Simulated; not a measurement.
# O6HfNa2H6, PBE: a self-consistent calculation at fixed positions

Program: an electronic-structure code (development build), plane waves with its own PAW datasets. The cell is a slab in vacuum. It was generated, and needn't be a real material.

## Input

Lengths are in Å, energies in eV and positions fractional. Keys for the starting density, mixing and convergence are left out.

```yaml
crystal:
  lattice:
    - [5.691315, 0.0, 0.0]
    - [2.678821, -5.058823, 0.0]
    - [0.0, 0.0, 21.92008517]
  atoms:
    - { symbol: O, position: [0.330003, 0.907798, 0.42075472] }
    - { symbol: O, position: [0.141801, 0.856585, 0.56884958] }
    - { symbol: O, position: [0.711042, 0.426395, 0.47936833] }
    - { symbol: O, position: [0.018242, 0.442457, 0.59872858] }
    - { symbol: O, position: [0.20616, 0.50219, 0.44577085] }
    - { symbol: O, position: [0.642501, 0.915475, 0.53662059] }
    - { symbol: Hf, position: [0.50901, 0.516549, 0.40127142] }
    - { symbol: Na, position: [0.947833, 0.95653, 0.47236131] }
    - { symbol: Na, position: [0.399182, 0.391562, 0.54316509] }
    - { symbol: H, position: [0.433024, 0.993015, 0.43114009] }
    - { symbol: H, position: [0.248249, 0.9239, 0.58735696] }
    - { symbol: H, position: [0.795043, 0.520045, 0.49706193] }
    - { symbol: H, position: [0.927314, 0.341443, 0.58677841] }
    - { symbol: H, position: [0.10995, 0.424739, 0.42788652] }
    - { symbol: H, position: [0.544679, 0.824586, 0.5194237] }
kpoints:
  mp_grid: { grid: [4, 4, 1], shift: [0.5, 0.0, 0.0] }
magnetization:
  spin_polarized: false
scf:
  occupations: { method: fermi_dirac }
hamiltonian:
  pseudopotentials: { kind: paw }
  xc: pbe
basis:
  ecutwfc: 420
efield:
  axis: 3
  dipole_correction: true
```

## Result

- Free energy: -22191.9483 eV per cell, -1479.4632 eV per atom (its zero depends on the PAW datasets)
- Energy extrapolated to zero smearing: -22191.7873 eV per cell
- Valence electrons: 86
- k-points at the start of the run: 8
- Spin: not polarised

Electrons near each atom are the smooth valence density's integral over a sphere (radii in Å: O 0.95, Hf 1.40, Na 1.40, H 0.66). The spheres may overlap, only waves up to 11 Å⁻¹ are summed, and the values aren't ionic charges.

| Atom | Electrons |
|---|---|
| O 1 | 5.86 |
| O 2 | 5.69 |
| O 3 | 5.89 |
| O 4 | 5.58 |
| O 5 | 5.90 |
| O 6 | 5.66 |
| Hf 7 | 24.11 |
| Na 8 | 8.43 |
| Na 9 | 8.36 |
| H 10 | 1.09 |
| H 11 | 1.11 |
| H 12 | 1.07 |
| H 13 | 1.05 |
| H 14 | 1.13 |
| H 15 | 1.01 |

Long-wave Fourier components of the smooth valence density, as its integral over the cell times exp(-iG·r), in electrons:

| h k l | d, Å | Re | Im |
|---|---|---|---|
| 0 0 1 | 21.920 | -76.6 | -11.9 |
| 0 0 2 | 10.960 | 52.0 | 18.8 |
| 0 0 3 | 7.307 | -21.3 | -18.3 |
| 0 0 4 | 5.480 | -5.58 | 11.4 |
| 0 1 0 | 5.059 | -22.8 | 5.54 |
| 1 0 0 | 5.030 | -17.4 | -6.53 |
| 0 1 1 | 4.929 | 20.8 | 4.63 |
| 0 1 -1 | 4.929 | 15.7 | -14.4 |
| 1 0 1 | 4.902 | 14.4 | 20.0 |
| 1 0 -1 | 4.902 | 14.2 | -9.42 |
| 1 1 0 | 4.890 | 25.3 | 2.11 |
| 1 1 1 | 4.773 | -25.5 | -17.7 |
| 1 1 -1 | 4.773 | -18.1 | 11.2 |
| 0 1 2 | 4.593 | -10.9 | -12.2 |

This state isn't known to be the ground state.
